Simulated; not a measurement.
# Cd8Au2K2, r2SCAN with spin-orbit coupling: a self-consistent calculation at fixed positions

Program: an electronic-structure code (development build), plane waves with its own PAW datasets. The cell is a known structure type with other elements put in, at an estimated volume. It was generated, and needn't be a real material.

## Input

Lengths are in Å, energies in eV and positions fractional. Keys for the starting density, mixing and convergence are left out.

```yaml
crystal:
  lattice:
    - [10.352215, 0.0, 5.493845]
    - [0.0, 3.937691, 0.0]
    - [-3.36663, 0.0, 5.493845]
  atoms:
    - { symbol: Cd, position: [0.11787, 0.985, 0.3111] }
    - { symbol: Cd, position: [0.38213, 0.485, 0.1889] }
    - { symbol: Cd, position: [0.88213, 0.015, 0.6889] }
    - { symbol: Cd, position: [0.61787, 0.515, 0.8111] }
    - { symbol: Au, position: [0.0, 0.0, 0.0] }
    - { symbol: Au, position: [0.5, 0.5, 0.5] }
    - { symbol: Cd, position: [0.13962, 0.33611, 0.83702] }
    - { symbol: Cd, position: [0.36038, 0.83611, 0.66298] }
    - { symbol: Cd, position: [0.86038, 0.66389, 0.16298] }
    - { symbol: Cd, position: [0.63962, 0.16389, 0.33702] }
    - { symbol: K, position: [0.0, 0.5, 0.5] }
    - { symbol: K, position: [0.5, 0.0, 0.0] }
kpoints:
  mp_grid: { grid: [2, 5, 3], shift: [0.5, 0.0, 0.0] }
magnetization:
  noncollinear: true
  spin_orbit: true
scf:
  occupations: { method: fermi_dirac, width: 0.0315 }
hamiltonian:
  pseudopotentials: { kind: paw_fr }
  xc: r2scan
basis:
  ecutwfc: 500
```

## Result

- Free energy: -95431.0998 eV per cell, -7952.5917 eV per atom (its zero depends on the PAW datasets)
- Energy extrapolated to zero smearing: -95431.0895 eV per cell
- Valence electrons: 216
- k-points at the start of the run: 9
- Spin: spinor wavefunctions, with every site's spin moment under 0.01 μB

Electrons near each atom are the smooth valence density's integral over a sphere (radii in Å: Cd 1.40, Au 1.40, K 1.40). The spheres may overlap, only waves up to 11 Å⁻¹ are summed, and the values aren't ionic charges.

| Atom | Electrons |
|---|---|
| Cd 1 | 18.95 |
| Cd 2 | 18.95 |
| Cd 3 | 18.95 |
| Cd 4 | 18.95 |
| Au 5 | 18.39 |
| Au 6 | 18.39 |
| Cd 7 | 18.82 |
| Cd 8 | 18.82 |
| Cd 9 | 18.82 |
| Cd 10 | 18.82 |
| K 11 | 8.16 |
| K 12 | 8.16 |

Long-wave Fourier components of the smooth valence density, as its integral over the cell times exp(-iG·r), in electrons:

| h k l | d, Å | Re | Im |
|---|---|---|---|
| 2 0 0 | 5.849 | 41.3 | 0.00 |
| 1 0 -1 | 5.789 | 20.1 | 0.00 |
| 1 0 1 | 5.494 | 24.4 | 0.00 |
| 1 1 0 | 3.732 | 40.7 | 0.00 |
| 1 -1 0 | 3.732 | 40.7 | 0.00 |
| 3 0 -1 | 3.429 | 20.6 | 0.00 |
| 0 1 1 | 3.358 | -0.48 | 0.00 |
| 0 1 -1 | 3.358 | -0.48 | 0.00 |
| 2 1 0 | 3.266 | -42.5 | 0.00 |
| 2 -1 0 | 3.266 | 42.5 | 0.00 |
| 1 1 -1 | 3.256 | -50.9 | 0.00 |
| 1 -1 -1 | 3.256 | 50.9 | 0.00 |
| 3 0 1 | 3.246 | -16.3 | 0.00 |
| 0 0 2 | 3.216 | -30.8 | 0.00 |

This state isn't known to be the ground state.
